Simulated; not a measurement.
# LiZnSi, revPBE: a self-consistent calculation at fixed positions

Program: an electronic-structure code (development build), plane waves with its own PAW datasets. The cell is a known structure type with other elements put in, at an estimated volume. It was generated, and needn't be a real material.

## Input

Lengths are in Å, energies in eV and positions fractional. Keys for the starting density, mixing and convergence are left out.

```yaml
crystal:
  lattice:
    - [0.0, 2.862479, 2.862479]
    - [2.862479, 0.0, 2.862479]
    - [2.862479, 2.862479, 0.0]
  atoms:
    - { symbol: Li, position: [0.75, 0.75, 0.75] }
    - { symbol: Zn, position: [0.25, 0.25, 0.25] }
    - { symbol: Si, position: [0.0, 0.0, 0.0] }
kpoints:
  mp_grid: { grid: [5, 5, 5], shift: [0.0, 0.0, 0.0] }
magnetization:
  spin_polarized: false
scf:
  occupations: { method: gaussian, width: 0.163 }
  lower_state_search: "off"
hamiltonian:
  pseudopotentials: { kind: paw }
  xc: revpbe
basis:
  ecutwfc: 420
```

## Result

- Free energy: -4166.2324 eV per cell, -1388.7441 eV per atom (its zero depends on the PAW datasets)
- Energy extrapolated to zero smearing: -4166.2231 eV per cell
- Valence electrons: 19
- k-points at the start of the run: 10
- Spin: not polarised

Electrons near each atom are the smooth valence density's integral over a sphere (radii in Å: Li 1.40, Zn 1.40, Si 1.40). The spheres may overlap, only waves up to 11 Å⁻¹ are summed, and the values aren't ionic charges.

| Atom | Electrons |
|---|---|
| Li 1 | 3.00 |
| Zn 2 | 11.45 |
| Si 3 | 3.37 |

Long-wave Fourier components of the smooth valence density, as the integral over the cell of the density times exp(-iG·r), in electrons:

| h k l | d, Å | Re | Im |
|---|---|---|---|
| 0 0 1 | 3.305 | 1.37 | -6.89 |
| 0 1 0 | 3.305 | 1.37 | -6.89 |
| 1 0 0 | 3.305 | 1.37 | -6.89 |
| 1 1 1 | 3.305 | 1.37 | 6.89 |
| 0 1 1 | 2.862 | -9.06 | 0.00 |
| 1 0 1 | 2.862 | -9.06 | 0.00 |
| 1 1 0 | 2.862 | -9.06 | 0.00 |
| 0 1 -1 | 2.024 | 7.92 | 0.00 |
| 1 0 -1 | 2.024 | 7.92 | 0.00 |
| 1 1 2 | 2.024 | 7.92 | 0.00 |
| 1 2 1 | 2.024 | 7.92 | 0.00 |
| 1 -1 0 | 2.024 | 7.92 | 0.00 |
| 2 1 1 | 2.024 | 7.92 | 0.00 |
| 0 1 2 | 1.726 | -0.18 | 4.17 |

This state isn't known to be the ground state.
